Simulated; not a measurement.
# CrO3Er, PBE with spin-orbit coupling: a self-consistent calculation at fixed positions

Program: an electronic-structure code (development build), plane waves with its own PAW datasets. The cell is a crystal's, with a point defect. It was generated, and needn't be a real material.

## Input

Lengths are in Å, energies in eV and positions fractional. Keys for the starting density, mixing and convergence are left out.

```yaml
crystal:
  lattice:
    - [3.639106, 0.034433, -0.06529]
    - [0.034433, 3.723273, 0.095515]
    - [-0.06529, 0.095515, 3.803101]
  atoms:
    - { symbol: Cr, position: [0.514846, 0.498295, 0.502274], spin: 3, spin_axis: [-0.01716, 0.0251, 0.99954] }
    - { symbol: O, position: [0.513165, 0.490962, 0.997659] }
    - { symbol: O, position: [0.010771, 0.517935, 0.49377] }
    - { symbol: O, position: [0.50676, 0.013705, 0.495699] }
    - { symbol: Er, position: [0.0094, 0.013451, 0.009641], spin: -3, spin_axis: [-0.01716, 0.0251, 0.99954] }
kpoints:
  mp_grid: { grid: [5, 5, 5], shift: [0.0, 0.5, 0.0] }
magnetization:
  noncollinear: true
  spin_orbit: true
scf:
  occupations: { method: fermi_dirac }
hamiltonian:
  pseudopotentials: { kind: paw_fr }
  xc: pbe
basis:
  ecutwfc: 420
```

## Result

- Free energy: -17186.3089 eV per cell, -3437.2618 eV per atom (its zero depends on the PAW datasets)
- Energy extrapolated to zero smearing: -17186.2318 eV per cell
- Valence electrons: 54
- k-points at the start of the run: 125
- Spin: spinor wavefunctions
- Total spin moment of the cell: about (0.2, -0.1, 0.2) μB

Electrons near each atom are the smooth valence density's integral over a sphere (radii in Å: Cr 1.40, O 0.95, Er 1.40). The spheres may overlap, only waves up to 11 Å⁻¹ are summed, and the values aren't ionic charges. The spin moments are the program's own, under a smooth weight round each atom that overlaps its neighbours', so an atom can show some of a neighbour's spin and they needn't add up to the total.

| Atom | Electrons | Spin moment (x, y, z), μB |
|---|---|---|
| Cr 1 | 15.43 | 1.15, -1.04, 1.41 |
| O 2 | 5.78 | 0.17, -0.15, 0.20 |
| O 3 | 5.83 | 0.21, -0.19, 0.25 |
| O 4 | 5.81 | 0.19, -0.17, 0.23 |
| Er 5 | 19.85 | -1.17, 1.08, -1.41 |

Long-wave Fourier components of the smooth valence density, as the integral over the cell of the density times exp(-iG·r), in electrons:

| h k l | d, Å | Re | Im |
|---|---|---|---|
| 0 0 1 | 3.798 | 0.83 | -1.11 |
| 0 1 0 | 3.719 | 0.79 | -1.65 |
| 1 0 0 | 3.637 | 0.83 | 0.30 |
| 0 1 1 | 2.728 | 17.9 | -2.37 |
| 1 0 -1 | 2.675 | 17.8 | -0.09 |
| 1 1 0 | 2.627 | 17.5 | -1.42 |
| 0 1 -1 | 2.592 | 17.4 | -0.43 |
| 1 0 1 | 2.581 | 17.2 | -2.13 |
| 1 -1 0 | 2.575 | 17.2 | -1.47 |
| 1 -1 -1 | 2.194 | 14.3 | 1.18 |
| 1 1 1 | 2.171 | 13.9 | -2.43 |
| 1 1 -1 | 2.150 | 13.9 | -1.83 |
| 1 -1 1 | 2.073 | 13.4 | 0.55 |
| 0 0 2 | 1.899 | 24.2 | -0.87 |

This state isn't known to be the ground state. An open f shell has many self-consistent states, and a run often ends in a higher one.
